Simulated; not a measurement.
# Ba2HfReO6, a composed functional: a self-consistent calculation at fixed positions

Program: an electronic-structure code (development build), plane waves with its own PAW datasets. The cell is a known structure type with other elements put in, at an estimated volume. It was generated, and needn't be a real material.

## Input

Lengths are in Å, energies in eV and positions fractional. Keys for the starting density, mixing and convergence are left out.

```yaml
crystal:
  lattice:
    - [0.0, 4.087832, 4.087832]
    - [4.087832, 0.0, 4.087832]
    - [4.087832, 4.087832, 0.0]
  atoms:
    - { symbol: Ba, position: [0.25, 0.25, 0.25] }
    - { symbol: Ba, position: [0.75, 0.75, 0.75] }
    - { symbol: Hf, position: [0.5, 0.5, 0.5] }
    - { symbol: Re, position: [0.0, 0.0, 0.0] }
    - { symbol: O, position: [0.75, 0.25, 0.25] }
    - { symbol: O, position: [0.25, 0.75, 0.25] }
    - { symbol: O, position: [0.25, 0.75, 0.75] }
    - { symbol: O, position: [0.75, 0.25, 0.75] }
    - { symbol: O, position: [0.25, 0.25, 0.75] }
    - { symbol: O, position: [0.75, 0.75, 0.25] }
kpoints:
  mp_grid: { grid: [2, 2, 2], shift: [0, 0, 0] }
magnetization:
  spin_polarized: false
scf:
  occupations: { method: fermi_dirac, width: 0.0588 }
hamiltonian:
  pseudopotentials: { kind: paw }
  xc: { preset: r2scan0, exx: 0.182 }
basis:
  ecutwfc: 500
```

## Result

The hybrid ran on the mesh above. Its free energy and density were then corrected to a 4×4×4 mesh, by adding the change that an r2SCAN run showed between the two meshes.

- Free energy: -41959.0075 eV per cell, -4195.9007 eV per atom (its zero depends on the PAW datasets)
- Valence electrons: 97
- k-points at the start of the run: 3
- Spin: not polarised

Electrons near each atom are the smooth valence density's integral over a sphere (radii in Å: Ba 1.40, Hf 1.40, Re 1.40, O 0.95). The spheres may overlap, only waves up to 11 Å⁻¹ are summed, and the values aren't ionic charges.

| Atom | Electrons |
|---|---|
| Ba 1 | 7.39 |
| Ba 2 | 7.39 |
| Hf 3 | 24.65 |
| Re 4 | 13.90 |
| O 5 | 5.79 |
| O 6 | 5.79 |
| O 7 | 5.79 |
| O 8 | 5.79 |
| O 9 | 5.79 |
| O 10 | 5.79 |

Long-wave Fourier components of the smooth valence density, as its integral over the cell times exp(-iG·r), in electrons:

| h k l | d, Å | Re | Im |
|---|---|---|---|
| 0 0 1 | 4.720 | -10.2 | 0.00 |
| 0 1 0 | 4.720 | -10.2 | 0.00 |
| 1 0 0 | 4.720 | -10.2 | 0.00 |
| 1 1 1 | 4.720 | -10.2 | 0.00 |
| 0 1 1 | 4.088 | 30.5 | 0.00 |
| 1 0 1 | 4.088 | 30.5 | 0.00 |
| 1 1 0 | 4.088 | 30.5 | 0.00 |
| 0 1 -1 | 2.890 | 22.2 | 0.00 |
| 1 0 -1 | 2.890 | 22.2 | 0.00 |
| 1 1 2 | 2.890 | 22.2 | 0.00 |
| 1 2 1 | 2.890 | 22.2 | 0.00 |
| 1 -1 0 | 2.890 | 22.2 | 0.00 |
| 2 1 1 | 2.890 | 22.2 | 0.00 |
| 0 1 2 | 2.465 | -8.62 | 0.00 |

This state isn't known to be the ground state.
